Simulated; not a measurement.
# H2Zn2, r2SCANh: a self-consistent calculation at fixed positions

Program: an electronic-structure code (development build), plane waves with its own PAW datasets. The cell is a known structure type with other elements put in, then strained and with its atoms displaced. It was generated, and needn't be a real material.

## Input

Lengths are in Å, energies in eV and positions fractional. Keys for the starting density, mixing and convergence are left out.

```yaml
crystal:
  lattice:
    - [1.768963, 3.068761, -0.041621]
    - [-1.78481, 3.07791, -0.097864]
    - [0.09067, -0.129826, 5.668652]
  atoms:
    - { symbol: H, position: [0.393213, 0.287187, 0.336327] }
    - { symbol: H, position: [0.659891, 0.693766, 0.864677] }
    - { symbol: Zn, position: [0.259251, 0.388606, 0.918983] }
    - { symbol: Zn, position: [0.654807, 0.758087, 0.469846] }
kpoints:
  mp_grid: { grid: [4, 4, 2], shift: [0, 0, 0] }
magnetization:
  spin_polarized: false
scf:
  occupations: { method: fermi_dirac }
hamiltonian:
  pseudopotentials: { kind: paw }
  xc: r2scanh
basis:
  ecutwfc: 500
```

## Result

The hybrid ran on the mesh above. Its free energy and density were then corrected to a 6×6×3 mesh, by adding the change that an r2SCAN run showed between the two meshes.

- Free energy: -6679.0171 eV per cell, -1669.7543 eV per atom (its zero depends on the PAW datasets)
- Valence electrons: 26
- k-points at the start of the run: 20
- Spin: not polarised

Electrons near each atom are the smooth valence density's integral over a sphere (radii in Å: H 0.66, Zn 1.40). The spheres may overlap, only waves up to 11 Å⁻¹ are summed, and the values aren't ionic charges.

| Atom | Electrons |
|---|---|
| H 1 | 0.57 |
| H 2 | 0.57 |
| Zn 3 | 10.94 |
| Zn 4 | 10.91 |

Long-wave Fourier components of the smooth valence density, as its integral over the cell times exp(-iG·r), in electrons:

| h k l | d, Å | Re | Im |
|---|---|---|---|
| 0 0 1 | 5.662 | -1.01 | 3.07 |
| 0 1 0 | 3.080 | -6.46 | 2.98 |
| 1 1 0 | 3.071 | -13.1 | 2.50 |
| 1 0 0 | 3.070 | -6.23 | -1.32 |
| 0 0 2 | 2.831 | 11.4 | 11.1 |
| 0 1 -1 | 2.765 | -8.93 | -8.54 |
| 1 1 -1 | 2.752 | 5.49 | 10.2 |
| 1 0 1 | 2.704 | 8.41 | -12.0 |
| 1 0 -1 | 2.693 | -0.34 | -13.6 |
| 0 1 1 | 2.651 | -2.73 | -14.5 |
| 1 1 1 | 2.649 | -0.61 | 7.78 |
| 0 1 -2 | 2.139 | -3.55 | 8.65 |
| 1 1 -2 | 2.130 | -4.06 | 5.50 |
| 1 0 2 | 2.086 | -0.03 | -0.55 |

This state isn't known to be the ground state.
